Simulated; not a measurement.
# Br6Ir2, r2SCAN: a self-consistent calculation at fixed positions

Program: an electronic-structure code (development build), plane waves with its own PAW datasets. The cell matches entry 1527188 of the Crystallography Open Database, at 1.014 times its volume per atom.

## Input

Lengths are in Å, energies in eV and positions fractional. Keys for the starting density, mixing and convergence are left out.

```yaml
crystal:
  lattice:
    - [3.16466115, 5.51555229, 0.0]
    - [3.16466115, -5.51555229, 0.0]
    - [2.04215082, 0.0, -6.03326071]
  atoms:
    - { symbol: Br, position: [0.419, 0.075, 0.228] }
    - { symbol: Br, position: [0.925, 0.581, 0.772] }
    - { symbol: Br, position: [0.581, 0.925, 0.772] }
    - { symbol: Br, position: [0.075, 0.419, 0.228] }
    - { symbol: Ir, position: [0.167, 0.833, 0.0] }
    - { symbol: Ir, position: [0.833, 0.167, 0.0] }
    - { symbol: Br, position: [0.233, 0.233, 0.774] }
    - { symbol: Br, position: [0.767, 0.767, 0.226] }
kpoints:
  mp_grid: { grid: [4, 4, 3], shift: [0.5, 0.5, 0.5] }
magnetization:
  spin_polarized: false
scf:
  occupations: { method: gaussian, width: 0.0441 }
  lower_state_search: "off"
hamiltonian:
  pseudopotentials: { kind: paw }
  xc: r2scan
basis:
  ecutwfc: 500
```

## Result

- Free energy: -40657.8276 eV per cell, -5082.2284 eV per atom (its zero depends on the PAW datasets)
- Energy extrapolated to zero smearing: -40657.8276 eV per cell
- Valence electrons: 76
- k-points at the start of the run: 16
- Spin: not polarised

Electrons near each atom are the smooth valence density's integral over a sphere (radii in Å: Br 1.40, Ir 1.40). The spheres may overlap, only waves up to 11 Å⁻¹ are summed, and the values aren't ionic charges.

| Atom | Electrons |
|---|---|
| Br 1 | 6.19 |
| Br 2 | 6.19 |
| Br 3 | 6.19 |
| Br 4 | 6.19 |
| Ir 5 | 16.02 |
| Ir 6 | 16.02 |
| Br 7 | 6.16 |
| Br 8 | 6.16 |

Long-wave Fourier components of the smooth valence density, as its integral over the cell times exp(-iG·r), in electrons:

| h k l | d, Å | Re | Im |
|---|---|---|---|
| 0 0 1 | 6.033 | 34.1 | 0.00 |
| 1 -1 0 | 5.516 | -15.5 | 0.00 |
| 0 1 0 | 5.268 | 15.2 | 0.00 |
| 1 0 0 | 5.268 | 15.2 | 0.00 |
| 0 1 1 | 4.673 | 13.9 | 0.00 |
| 1 0 1 | 4.673 | 13.9 | 0.00 |
| 1 -1 1 | 4.071 | -12.4 | 0.00 |
| 1 -1 -1 | 4.071 | -12.4 | 0.00 |
| 0 1 -1 | 3.508 | 10.9 | 0.00 |
| 1 0 -1 | 3.508 | 10.9 | 0.00 |
| 1 -2 0 | 3.134 | -20.3 | 0.00 |
| 2 -1 0 | 3.134 | -20.3 | 0.00 |
| 1 1 1 | 3.111 | 18.9 | 0.00 |
| 0 0 2 | 3.017 | 3.67 | 0.00 |

This state isn't known to be the ground state.
